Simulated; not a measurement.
# B2C4N2, PBEsol: a self-consistent calculation at fixed positions

Program: an electronic-structure code (development build), plane waves with its own PAW datasets. The cell is strained, with displaced atoms. It was generated, and needn't be a real material.

## Input

Lengths are in Å, energies in eV and positions fractional. Keys for the starting density, mixing and convergence are left out.

```yaml
crystal:
  lattice:
    - [2.564396, -0.000361, -0.001428]
    - [-0.000715, 5.080753, -0.005477]
    - [-0.002026, -0.003925, 3.646216]
  atoms:
    - { symbol: B, position: [0.489622, 0.001417, 0.102748] }
    - { symbol: B, position: [0.470031, 0.503306, 0.136159] }
    - { symbol: C, position: [0.98614, 0.994869, 0.862277] }
    - { symbol: C, position: [0.991119, 0.485468, 0.866357] }
    - { symbol: C, position: [0.004234, 0.246923, 0.636108] }
    - { symbol: C, position: [0.987389, 0.752441, 0.623813] }
    - { symbol: "N", position: [0.492888, 0.244667, 0.362725] }
    - { symbol: "N", position: [0.505971, 0.760609, 0.378911] }
kpoints:
  mp_grid: { grid: [7, 4, 5], shift: [0.5, 0.0, 0.5] }
magnetization:
  spin_polarized: false
scf:
  occupations: { method: cold, width: 0.0785 }
  lower_state_search: "off"
hamiltonian:
  pseudopotentials: { kind: paw }
  xc: pbesol
basis:
  ecutwfc: 420
```

## Result

- Free energy: -2050.3810 eV per cell, -256.2976 eV per atom (its zero depends on the PAW datasets)
- Energy extrapolated to zero smearing: -2050.3810 eV per cell
- Valence electrons: 32
- k-points at the start of the run: 71
- Spin: not polarised

Electrons near each atom are the smooth valence density's integral over a sphere (radii in Å: B 1.15, C 1.06, N 1.02). The spheres may overlap, only waves up to 11 Å⁻¹ are summed, and the values aren't ionic charges.

| Atom | Electrons |
|---|---|
| B 1 | 4.35 |
| B 2 | 4.17 |
| C 3 | 4.80 |
| C 4 | 4.61 |
| C 5 | 4.48 |
| C 6 | 4.48 |
| N 7 | 5.32 |
| N 8 | 5.38 |

Long-wave Fourier components of the smooth valence density, as the integral over the cell of the density times exp(-iG·r), in electrons:

| h k l | d, Å | Re | Im |
|---|---|---|---|
| 0 1 0 | 5.081 | 0.56 | -0.19 |
| 0 0 1 | 3.646 | -2.34 | 0.31 |
| 0 1 -1 | 2.965 | -0.11 | -0.51 |
| 0 1 1 | 2.959 | -0.14 | -0.36 |
| 1 0 0 | 2.564 | -0.22 | 0.10 |
| 0 2 0 | 2.540 | -3.00 | 0.62 |
| 1 -1 0 | 2.290 | 0.17 | 0.26 |
| 1 1 0 | 2.289 | -0.54 | 0.05 |
| 1 0 -1 | 2.099 | 2.62 | -8.35 |
| 1 0 1 | 2.096 | 1.95 | 8.28 |
| 0 2 -1 | 2.087 | 7.94 | -2.50 |
| 0 2 1 | 2.082 | 7.54 | 2.73 |
| 1 1 -1 | 1.940 | -0.03 | -0.08 |
| 1 -1 -1 | 1.939 | 0.06 | -0.09 |

This state isn't known to be the ground state.
